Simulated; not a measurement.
# KScS2, a composed functional: a self-consistent calculation at fixed positions

Program: an electronic-structure code (development build), plane waves with its own PAW datasets. The cell matches entry 2020007 of the Crystallography Open Database, at 1.006 times its volume per atom.

## Input

Lengths are in Å, energies in eV and positions fractional. Keys for the starting density, mixing and convergence are left out.

```yaml
crystal:
  lattice:
    - [3.818542, 0.0, 0.0]
    - [-1.909271, 3.306958, 0.0]
    - [0.0, -2.204635, 7.254758]
  atoms:
    - { symbol: K, position: [0.0, 0.0, 0.0] }
    - { symbol: Sc, position: [0.5, 0.0, 0.5] }
    - { symbol: S, position: [0.23113, 0.46226, 0.69339] }
    - { symbol: S, position: [0.76887, 0.53774, 0.30661] }
kpoints:
  mp_grid: { grid: [6, 6, 3], shift: [0.0, 0.5, 0.0] }
magnetization:
  spin_polarized: false
scf:
  occupations: { method: fermi_dirac }
  lower_state_search: "off"
hamiltonian:
  pseudopotentials: { kind: paw }
  xc: { exchange: r2scan, correlation: pbesol }
basis:
  ecutwfc: 500
```

## Result

- Free energy: -5515.5901 eV per cell, -1378.8975 eV per atom (its zero depends on the PAW datasets)
- Energy extrapolated to zero smearing: -5515.5901 eV per cell
- Valence electrons: 32
- k-points at the start of the run: 33
- Spin: not polarised

Electrons near each atom are the smooth valence density's integral over a sphere (radii in Å: K 1.40, Sc 1.40, S 1.32). The spheres may overlap, only waves up to 11 Å⁻¹ are summed, and the values aren't ionic charges.

| Atom | Electrons |
|---|---|
| K 1 | 7.87 |
| Sc 2 | 9.43 |
| S 3 | 5.46 |
| S 4 | 5.46 |

Long-wave Fourier components of the smooth valence density, as its integral over the cell times exp(-iG·r), in electrons:

| h k l | d, Å | Re | Im |
|---|---|---|---|
| 0 0 1 | 7.255 | -5.52 | 0.00 |
| 0 0 2 | 3.627 | 7.56 | 0.00 |
| 0 1 -1 | 3.269 | -0.45 | 0.00 |
| 1 0 0 | 3.269 | -0.45 | 0.00 |
| 1 -1 0 | 3.269 | -0.45 | 0.00 |
| 1 0 -1 | 3.164 | 6.04 | 0.00 |
| 1 -1 1 | 3.164 | 6.04 | 0.00 |
| 0 1 0 | 3.164 | 6.04 | 0.00 |
| 0 1 -2 | 2.826 | 15.0 | 0.00 |
| 1 0 1 | 2.826 | 15.0 | 0.00 |
| 1 -1 -1 | 2.826 | 15.0 | 0.00 |
| 0 1 1 | 2.633 | 1.20 | 0.00 |
| 1 0 -2 | 2.633 | 1.20 | 0.00 |
| 1 -1 2 | 2.633 | 1.20 | 0.00 |

This state isn't known to be the ground state.
